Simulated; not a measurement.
# Pd3Tl3Y3, r2SCAN +U: a self-consistent calculation at fixed positions

Program: an electronic-structure code (development build), plane waves with its own PAW datasets. The cell matches entry 1523613 of the Crystallography Open Database, at 1.009 times its volume per atom.

## Input

Lengths are in Å, energies in eV and positions fractional. Keys for the starting density, mixing and convergence are left out.

```yaml
crystal:
  lattice:
    - [3.885558, 6.72998, 0.0]
    - [-3.885558, 6.72998, 0.0]
    - [0.0, 0.0, 3.762191]
  atoms:
    - { symbol: Pd, position: [0.0, 0.0, 0.5] }
    - { symbol: Tl, position: [0.245, 0.755, 0.0] }
    - { symbol: Tl, position: [0.755, 0.0, 0.0] }
    - { symbol: Tl, position: [0.0, 0.245, 0.0] }
    - { symbol: Pd, position: [0.3333, 0.3334, 0.0] }
    - { symbol: Pd, position: [0.6667, 0.6666, 0.0] }
    - { symbol: "Y", position: [0.585, 0.415, 0.5] }
    - { symbol: "Y", position: [0.415, 0.0, 0.5] }
    - { symbol: "Y", position: [0.0, 0.585, 0.5] }
kpoints:
  mp_grid: { grid: [3, 3, 5], shift: [0.0, 0.0, 0.0] }
magnetization:
  spin_polarized: false
scf:
  occupations: { method: fermi_dirac }
  lower_state_search: "off"
hamiltonian:
  pseudopotentials: { kind: paw }
  xc: r2scan
  hubbard:
    projectors: all-electron-ortho-atomic
    sites: [{ species: Pd, l: d, u_eff: 3.32 }]
basis:
  ecutwfc: 500
```

## Result

- Free energy: -66915.6636 eV per cell, -7435.0737 eV per atom (its zero depends on the PAW datasets)
- Energy extrapolated to zero smearing: -66915.5552 eV per cell
- Valence electrons: 126
- k-points at the start of the run: 12
- Spin: not polarised

Electrons near each atom are the smooth valence density's integral over a sphere (radii in Å: Pd 1.40, Tl 1.40, Y 1.40). The spheres may overlap, only waves up to 11 Å⁻¹ are summed, and the values aren't ionic charges.

| Atom | Electrons |
|---|---|
| Pd 1 | 17.65 |
| Tl 2 | 11.49 |
| Tl 3 | 11.49 |
| Tl 4 | 11.49 |
| Pd 5 | 17.45 |
| Pd 6 | 17.45 |
| Y 7 | 8.78 |
| Y 8 | 8.78 |
| Y 9 | 8.78 |

Eigenvalues of the Hubbard occupation matrices (for one spin):

- Pd 1 4d: 0.92 0.92 0.96 0.96 0.97
- Pd 5 4d: 0.94 0.94 0.94 0.95 0.95
- Pd 6 4d: 0.94 0.94 0.94 0.95 0.95

Long-wave Fourier components of the smooth valence density, as its integral over the cell times exp(-iG·r), in electrons:

| h k l | d, Å | Re | Im |
|---|---|---|---|
| 0 1 0 | 6.730 | 5.38 | 0.00 |
| 1 0 0 | 6.730 | 5.40 | 0.00 |
| 1 1 0 | 6.730 | 5.40 | 0.00 |
| 1 -1 0 | 3.886 | 25.1 | 4.29 |
| 1 2 0 | 3.886 | 25.1 | 4.29 |
| 2 1 0 | 3.886 | 25.1 | -4.29 |
| 0 0 1 | 3.762 | 19.8 | 0.00 |
| 0 2 0 | 3.365 | 3.73 | 0.00 |
| 2 0 0 | 3.365 | 3.70 | 0.00 |
| 2 2 0 | 3.365 | 3.70 | 0.00 |
| 0 1 1 | 3.284 | -13.0 | 0.00 |
| 0 1 -1 | 3.284 | -13.0 | 0.00 |
| 1 0 1 | 3.284 | -13.0 | 0.00 |
| 1 0 -1 | 3.284 | -13.0 | 0.00 |

This state isn't known to be the ground state.
